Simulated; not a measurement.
# S4CdAl2, revPBE with spin-orbit coupling: a self-consistent calculation at fixed positions

Program: an electronic-structure code (development build), plane waves with its own PAW datasets. The cell matches entry 1537364 of the Crystallography Open Database, at 0.985 times its volume per atom.

## Input

Lengths are in Å, energies in eV and positions fractional. Keys for the starting density, mixing and convergence are left out.

```yaml
crystal:
  lattice:
    - [-2.76811204, 2.76811204, 5.13424088]
    - [2.76811204, -2.76811204, 5.13424088]
    - [2.76811204, 2.76811204, -5.13424088]
  atoms:
    - { symbol: S, position: [0.37, 0.38, 0.49] }
    - { symbol: S, position: [0.62, 0.11, 0.99] }
    - { symbol: S, position: [0.89, 0.88, 0.51] }
    - { symbol: S, position: [0.12, 0.63, 0.01] }
    - { symbol: Cd, position: [0.5, 0.5, 0.0] }
    - { symbol: Al, position: [0.75, 0.25, 0.5] }
    - { symbol: Al, position: [0.0, 0.0, 0.0] }
kpoints:
  mp_grid: { grid: [4, 4, 5], shift: [0.0, 0.0, 0.5] }
magnetization:
  noncollinear: true
  spin_orbit: true
scf:
  occupations: { method: fermi_dirac }
hamiltonian:
  pseudopotentials: { kind: paw_fr }
  xc: revpbe
basis:
  ecutwfc: 420
```

## Result

- Free energy: -12966.7453 eV per cell, -1852.3922 eV per atom (its zero depends on the PAW datasets)
- Energy extrapolated to zero smearing: -12966.7453 eV per cell
- Valence electrons: 50
- k-points at the start of the run: 42
- Spin: spinor wavefunctions, with every site's spin moment under 0.01 μB

Electrons near each atom are the smooth valence density's integral over a sphere (radii in Å: S 1.32, Cd 1.40, Al 1.40). The spheres may overlap, only waves up to 11 Å⁻¹ are summed, and the values aren't ionic charges.

| Atom | Electrons |
|---|---|
| S 1 | 5.45 |
| S 2 | 5.45 |
| S 3 | 5.45 |
| S 4 | 5.45 |
| Cd 5 | 19.01 |
| Al 6 | 2.21 |
| Al 7 | 2.22 |

Long-wave Fourier components of the smooth valence density, as its integral over the cell times exp(-iG·r), in electrons:

| h k l | d, Å | Re | Im |
|---|---|---|---|
| 1 1 -1 | 5.134 | 15.9 | 0.00 |
| 0 1 0 | 4.873 | -15.0 | -1.02 |
| 0 1 -1 | 4.873 | -15.0 | 1.02 |
| 1 0 0 | 4.873 | -15.0 | 1.02 |
| 1 0 -1 | 4.873 | -15.0 | -1.02 |
| 0 0 1 | 3.915 | 15.4 | 0.00 |
| 1 -1 0 | 3.915 | 15.4 | 0.00 |
| 0 2 -1 | 3.113 | 14.8 | -11.4 |
| 1 1 0 | 3.113 | 14.8 | 11.4 |
| 1 1 -2 | 3.113 | 14.8 | 11.4 |
| 2 0 -1 | 3.113 | 14.8 | -11.4 |
| 1 2 -2 | 2.911 | -13.1 | -0.43 |
| 1 2 -1 | 2.911 | -13.1 | 0.43 |
| 2 1 -2 | 2.911 | -13.1 | 0.43 |

This state isn't known to be the ground state.
